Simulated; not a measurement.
# Cr2F6, PBE with spin-orbit coupling: a self-consistent calculation at fixed positions

Program: an electronic-structure code (development build), plane waves with its own PAW datasets. The cell is a known structure type with other elements put in, at an estimated volume. It was generated, and needn't be a real material.

## Input

Lengths are in Å, energies in eV and positions fractional. Keys for the starting density, mixing and convergence are left out.

```yaml
crystal:
  lattice:
    - [5.110058, 0.0, 0.0]
    - [-2.555029, 1.475144, 4.429109]
    - [-2.555029, -4.425441, 0.0]
  atoms:
    - { symbol: Cr, position: [0.0, 0.0, 0.0], spin: 3, spin_axis: [-0.5, -0.86603, 0.0] }
    - { symbol: Cr, position: [0.0, 0.5, 0.5], spin: -3, spin_axis: [-0.5, -0.86603, 0.0] }
    - { symbol: F, position: [0.9001, 0.75, 0.25] }
    - { symbol: F, position: [0.0999, 0.75, 0.8499] }
    - { symbol: F, position: [0.5, 0.75, 0.6501] }
    - { symbol: F, position: [0.0999, 0.25, 0.75] }
    - { symbol: F, position: [0.9001, 0.25, 0.1501] }
    - { symbol: F, position: [0.5, 0.25, 0.3499] }
kpoints:
  mp_grid: { grid: [5, 4, 4], shift: [0.5, 0.0, 0.0] }
magnetization:
  noncollinear: true
  spin_orbit: true
scf:
  occupations: { method: cold, width: 0.2568 }
hamiltonian:
  pseudopotentials: { kind: paw_fr }
  xc: pbe
basis:
  ecutwfc: 420
```

## Result

- Free energy: -11610.4805 eV per cell, -1451.3101 eV per atom (its zero depends on the PAW datasets)
- Energy extrapolated to zero smearing: -11610.4805 eV per cell
- Valence electrons: 70
- k-points at the start of the run: 42
- Spin: spinor wavefunctions
- Total spin moment of the cell: about (0.2, -0.1, 0.0) μB

Electrons near each atom are the smooth valence density's integral over a sphere (radii in Å: Cr 1.40, F 0.96). The spheres may overlap, only waves up to 11 Å⁻¹ are summed, and the values aren't ionic charges. The spin moments are the program's own, under a smooth weight round each atom that overlaps its neighbours', so an atom can show some of a neighbour's spin and they needn't add up to the total.

| Atom | Electrons | Spin moment (x, y, z), μB |
|---|---|---|
| Cr 1 | 14.18 | -1.17, -2.22, 0.00 |
| Cr 2 | 14.18 | 1.34, 2.13, 0.00 |
| F 3 | 6.75 | 0.01, -0.01, 0.00 |
| F 4 | 6.75 | 0.01, -0.01, 0.00 |
| F 5 | 6.75 | 0.01, -0.01, 0.00 |
| F 6 | 6.75 | 0.01, -0.01, 0.00 |
| F 7 | 6.75 | 0.01, -0.01, 0.00 |
| F 8 | 6.75 | 0.01, -0.01, 0.00 |

Long-wave Fourier components of the smooth valence density, as its integral over the cell times exp(-iG·r), in electrons:

| h k l | d, Å | Re | Im |
|---|---|---|---|
| 1 -1 -1 | 3.683 | 27.8 | 0.00 |
| 1 0 0 | 3.683 | 27.8 | 0.00 |
| 0 1 -1 | 3.683 | 27.8 | 0.00 |
| 0 1 1 | 2.657 | 10.6 | 0.00 |
| 1 -2 0 | 2.657 | 10.6 | 0.00 |
| 1 1 -1 | 2.657 | 10.6 | 0.00 |
| 1 0 -2 | 2.555 | 3.57 | 0.00 |
| 1 -1 1 | 2.555 | 3.57 | 0.00 |
| 2 -1 -1 | 2.555 | 3.57 | 0.00 |
| 0 2 0 | 2.215 | -11.7 | 0.00 |
| 1 0 1 | 2.213 | 18.7 | 0.00 |
| 1 -1 -2 | 2.213 | -18.7 | 0.00 |
| 2 0 -1 | 2.213 | -18.7 | 0.00 |
| 2 -2 -1 | 2.213 | 18.7 | 0.00 |

This state isn't known to be the ground state.
